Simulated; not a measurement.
# Pt2Sb4, r2SCAN0: a self-consistent calculation at fixed positions

Program: an electronic-structure code (development build), plane waves with its own PAW datasets. The cell is a known structure type with other elements put in, at an estimated volume. It was generated, and needn't be a real material.

## Input

Lengths are in Å, energies in eV and positions fractional. Keys for the starting density, mixing and convergence are left out.

```yaml
crystal:
  lattice:
    - [0.0, 0.0, 5.465942]
    - [3.539691, -3.539691, 2.732971]
    - [3.539691, 3.539691, -2.732971]
  atoms:
    - { symbol: Pt, position: [0.25, 0.0, 0.0] }
    - { symbol: Pt, position: [0.75, 0.0, 0.0] }
    - { symbol: Sb, position: [0.667, 0.5, 0.834] }
    - { symbol: Sb, position: [0.167, 0.166, 0.5] }
    - { symbol: Sb, position: [0.333, 0.5, 0.166] }
    - { symbol: Sb, position: [0.833, 0.834, 0.5] }
kpoints:
  mp_grid: { grid: [3, 2, 2], shift: [0, 0, 0] }
magnetization:
  spin_polarized: false
scf:
  occupations: { method: fermi_dirac }
hamiltonian:
  pseudopotentials: { kind: paw }
  xc: r2scan0
basis:
  ecutwfc: 500
```

## Result

The hybrid ran on the mesh above. Its free energy and density were then corrected to a 4×4×4 mesh, by adding the change that an r2SCAN run showed between the two meshes.

- Free energy: -51062.4403 eV per cell, -8510.4067 eV per atom (its zero depends on the PAW datasets)
- Valence electrons: 96
- k-points at the start of the run: 6
- Spin: not polarised

Electrons near each atom are the smooth valence density's integral over a sphere (radii in Å: Pt 1.40, Sb 1.40). The spheres may overlap, only waves up to 11 Å⁻¹ are summed, and the values aren't ionic charges.

| Atom | Electrons |
|---|---|
| Pt 1 | 17.04 |
| Pt 2 | 17.04 |
| Sb 3 | 12.94 |
| Sb 4 | 12.94 |
| Sb 5 | 12.94 |
| Sb 6 | 12.94 |

Long-wave Fourier components of the smooth valence density, as its integral over the cell times exp(-iG·r), in electrons:

| h k l | d, Å | Re | Im |
|---|---|---|---|
| 0 0 1 | 5.006 | 17.9 | 0.00 |
| 0 1 0 | 5.006 | 17.9 | 0.00 |
| 0 1 1 | 3.540 | 4.93 | 0.00 |
| 0 1 -1 | 3.540 | 4.93 | 0.00 |
| 1 2 0 | 2.740 | -24.5 | 0.00 |
| 1 -1 -1 | 2.740 | -24.5 | 0.00 |
| 1 0 1 | 2.740 | -24.5 | 0.00 |
| 1 0 -2 | 2.740 | 24.5 | 0.00 |
| 1 1 1 | 2.740 | 24.5 | 0.00 |
| 1 1 -2 | 2.740 | -24.5 | 0.00 |
| 1 2 -1 | 2.740 | 24.5 | 0.00 |
| 1 -1 0 | 2.740 | 24.5 | 0.00 |
| 2 1 -1 | 2.733 | 12.6 | 0.00 |
| 0 0 2 | 2.503 | 25.4 | 0.00 |

This state isn't known to be the ground state.
